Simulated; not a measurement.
# Cr4Ge2O8, LDA +U: a self-consistent calculation at fixed positions

Program: an electronic-structure code (development build), plane waves with its own PAW datasets. The cell is a known structure type with other elements put in, at an estimated volume. It was generated, and needn't be a real material.

## Input

Lengths are in Å, energies in eV and positions fractional. Keys for the starting density, mixing and convergence are left out.

```yaml
crystal:
  lattice:
    - [5.15571207, 0.0, 0.0]
    - [0.0, 9.0866737, 0.0]
    - [0.0, 0.0, 2.89433193]
  atoms:
    - { symbol: Cr, position: [0.0622, 0.3222, 0.5], spin: 3.0 }
    - { symbol: Cr, position: [0.9378, 0.6778, 0.5], spin: 3.0 }
    - { symbol: Cr, position: [0.5622, 0.1778, 0.5], spin: -3.0 }
    - { symbol: Cr, position: [0.4378, 0.8222, 0.5], spin: -3.0 }
    - { symbol: Ge, position: [0.0, 0.0, 0.0] }
    - { symbol: Ge, position: [0.5, 0.5, 0.0] }
    - { symbol: O, position: [0.2295, 0.0433, 0.5] }
    - { symbol: O, position: [0.7705, 0.9567, 0.5] }
    - { symbol: O, position: [0.7295, 0.4567, 0.5] }
    - { symbol: O, position: [0.2705, 0.5433, 0.5] }
    - { symbol: O, position: [0.3722, 0.3141, 0.0] }
    - { symbol: O, position: [0.6278, 0.6859, 0.0] }
    - { symbol: O, position: [0.8722, 0.1859, 0.0] }
    - { symbol: O, position: [0.1278, 0.8141, 0.0] }
kpoints:
  mp_grid: { grid: [4, 2, 6], shift: [0.5, 0.5, 0.5] }
magnetization:
  spin_polarized: true
scf:
  occupations: { method: fermi_dirac }
  lower_state_search: "off"
hamiltonian:
  pseudopotentials: { kind: paw }
  xc: lda
  hubbard:
    projectors: all-electron-ortho-atomic
    sites: [{ species: Cr, l: d, u_eff: 5.12 }]
basis:
  ecutwfc: 420
```

## Result

- Free energy: -26155.2270 eV per cell, -1868.2305 eV per atom (its zero depends on the PAW datasets)
- Energy extrapolated to zero smearing: -26155.2270 eV per cell
- Valence electrons: 132
- k-points at the start of the run: 12
- Spin: collinear
- Total spin moment of the cell: about 0.0 μB

Electrons near each atom are the smooth valence density's integral over a sphere (radii in Å: Cr 1.40, Ge 1.40, O 0.95). The spheres may overlap, only waves up to 11 Å⁻¹ are summed, and the values aren't ionic charges. The spin moments are the program's own, from other spheres that don't overlap.

| Atom | Electrons | Spin moment, μB |
|---|---|---|
| Cr 1 | 13.39 | 3.16 |
| Cr 2 | 13.39 | 3.16 |
| Cr 3 | 13.39 | -3.16 |
| Cr 4 | 13.39 | -3.16 |
| Ge 5 | 14.87 | -0.01 |
| Ge 6 | 14.87 | 0.01 |
| O 7 | 5.78 | -0.03 |
| O 8 | 5.78 | -0.03 |
| O 9 | 5.78 | 0.03 |
| O 10 | 5.78 | 0.03 |
| O 11 | 5.80 | 0.00 |
| O 12 | 5.80 | 0.00 |
| O 13 | 5.80 | 0.00 |
| O 14 | 5.80 | 0.00 |

Long-wave Fourier components of the smooth valence density, as its integral over the cell times exp(-iG·r), in electrons:

| h k l | d, Å | Re | Im |
|---|---|---|---|
| 0 2 0 | 4.543 | -1.79 | 0.00 |
| 1 1 0 | 4.484 | 12.8 | 0.00 |
| 1 -1 0 | 4.484 | 12.8 | 0.00 |
| 1 2 0 | 3.409 | 12.1 | 0.00 |
| 1 -2 0 | 3.409 | -12.1 | 0.00 |
| 0 0 1 | 2.894 | -18.3 | 0.00 |
| 1 3 0 | 2.612 | 39.1 | 0.00 |
| 1 -3 0 | 2.612 | 39.1 | 0.00 |
| 2 0 0 | 2.578 | 25.3 | 0.00 |
| 2 1 0 | 2.480 | -7.65 | 0.00 |
| 2 -1 0 | 2.480 | 7.65 | 0.00 |
| 0 2 1 | 2.441 | 13.1 | 0.00 |
| 0 2 -1 | 2.441 | 13.1 | 0.00 |
| 1 1 1 | 2.432 | 32.3 | 0.00 |

This state isn't known to be the ground state.
